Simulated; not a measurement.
# Ti2Cs2H4O8, LDA +U: a self-consistent calculation at fixed positions

Program: an electronic-structure code (development build), plane waves with its own PAW datasets. The cell is a known structure type with other elements put in, then strained and with its atoms displaced. It was generated, and needn't be a real material.

## Input

Lengths are in Å, energies in eV and positions fractional. Keys for the starting density, mixing and convergence are left out.

```yaml
crystal:
  lattice:
    - [0.039373, 5.473298, 3.91963]
    - [0.005508, -5.453811, 3.892137]
    - [5.690199, 0.007819, -3.873047]
  atoms:
    - { symbol: Ti, position: [0.007868, 0.999784, 0.996573], spin: 1.0 }
    - { symbol: Ti, position: [0.737607, 0.247159, 0.487514], spin: 1.0 }
    - { symbol: Cs, position: [0.482706, 0.486414, 0.996001] }
    - { symbol: Cs, position: [0.241998, 0.736714, 0.503895] }
    - { symbol: H, position: [0.010028, 0.647255, 0.914989] }
    - { symbol: H, position: [0.737912, 0.095547, 0.090858] }
    - { symbol: H, position: [0.839111, 0.977921, 0.582322] }
    - { symbol: H, position: [0.398812, 0.254806, 0.416676] }
    - { symbol: O, position: [0.232251, 0.274511, 0.240451] }
    - { symbol: O, position: [0.02772, 0.984136, 0.761237] }
    - { symbol: O, position: [0.7313, 0.270283, 0.257953] }
    - { symbol: O, position: [0.040564, 0.467712, 0.745189] }
    - { symbol: O, position: [0.018598, 0.78379, 0.05963] }
    - { symbol: O, position: [0.74101, 0.958378, 0.928738] }
    - { symbol: O, position: [0.72009, 0.98623, 0.447039] }
    - { symbol: O, position: [0.520942, 0.28109, 0.556799] }
kpoints:
  mp_grid: { grid: [3, 3, 3], shift: [0.5, 0.5, 0.5] }
magnetization:
  spin_polarized: true
scf:
  occupations: { method: fermi_dirac, width: 0.0119 }
  lower_state_search: "off"
hamiltonian:
  pseudopotentials: { kind: paw }
  xc: lda
  hubbard:
    projectors: all-electron-ortho-atomic
    sites: [{ species: Ti, l: d, u_eff: 6.46 }]
basis:
  ecutwfc: 420
```

## Result

- Free energy: -20406.1596 eV per cell, -1275.3850 eV per atom (its zero depends on the PAW datasets)
- Energy extrapolated to zero smearing: -20406.1564 eV per cell
- Valence electrons: 94
- k-points at the start of the run: 14
- Spin: collinear
- Total spin moment of the cell: about -2.0 μB

Electrons near each atom are the smooth valence density's integral over a sphere (radii in Å: Ti 1.40, Cs 1.40, H 0.66, O 0.95). The spheres may overlap, only waves up to 11 Å⁻¹ are summed, and the values aren't ionic charges. The spin moments are the program's own, from other spheres that don't overlap.

| Atom | Electrons | Spin moment, μB |
|---|---|---|
| Ti 1 | 14.66 | 0.03 |
| Ti 2 | 13.92 | 0.02 |
| Cs 3 | 6.69 | -0.01 |
| Cs 4 | 6.68 | -0.01 |
| H 5 | 0.84 | 0.00 |
| H 6 | 0.70 | 0.00 |
| H 7 | 0.91 | 0.00 |
| H 8 | 1.12 | 0.00 |
| O 9 | 5.63 | -0.35 |
| O 10 | 5.76 | -0.23 |
| O 11 | 5.81 | -0.10 |
| O 12 | 5.54 | -0.38 |
| O 13 | 5.90 | -0.06 |
| O 14 | 5.90 | -0.07 |
| O 15 | 5.96 | -0.03 |
| O 16 | 5.95 | -0.03 |

Long-wave Fourier components of the smooth valence density, as its integral over the cell times exp(-iG·r), in electrons:

| h k l | d, Å | Re | Im |
|---|---|---|---|
| 0 0 1 | 5.712 | 0.00 | 0.23 |
| 1 0 0 | 5.594 | 13.2 | 12.2 |
| 0 1 0 | 5.557 | 13.8 | -14.4 |
| 1 0 -1 | 5.533 | 14.2 | -14.5 |
| 0 1 -1 | 5.530 | 14.6 | 13.7 |
| 1 -1 0 | 5.463 | 1.87 | 0.23 |
| 1 -1 1 | 3.960 | 26.3 | 1.62 |
| 1 -1 -1 | 3.936 | 29.0 | -2.12 |
| 1 1 -1 | 3.906 | 0.01 | -0.74 |
| 1 0 1 | 3.287 | 16.7 | 0.50 |
| 0 1 1 | 3.273 | -1.47 | 15.0 |
| 0 1 -2 | 3.256 | 12.3 | -0.19 |
| 1 0 -2 | 3.250 | 1.52 | 12.9 |
| 1 1 0 | 3.241 | 22.3 | 21.5 |

This state isn't known to be the ground state.
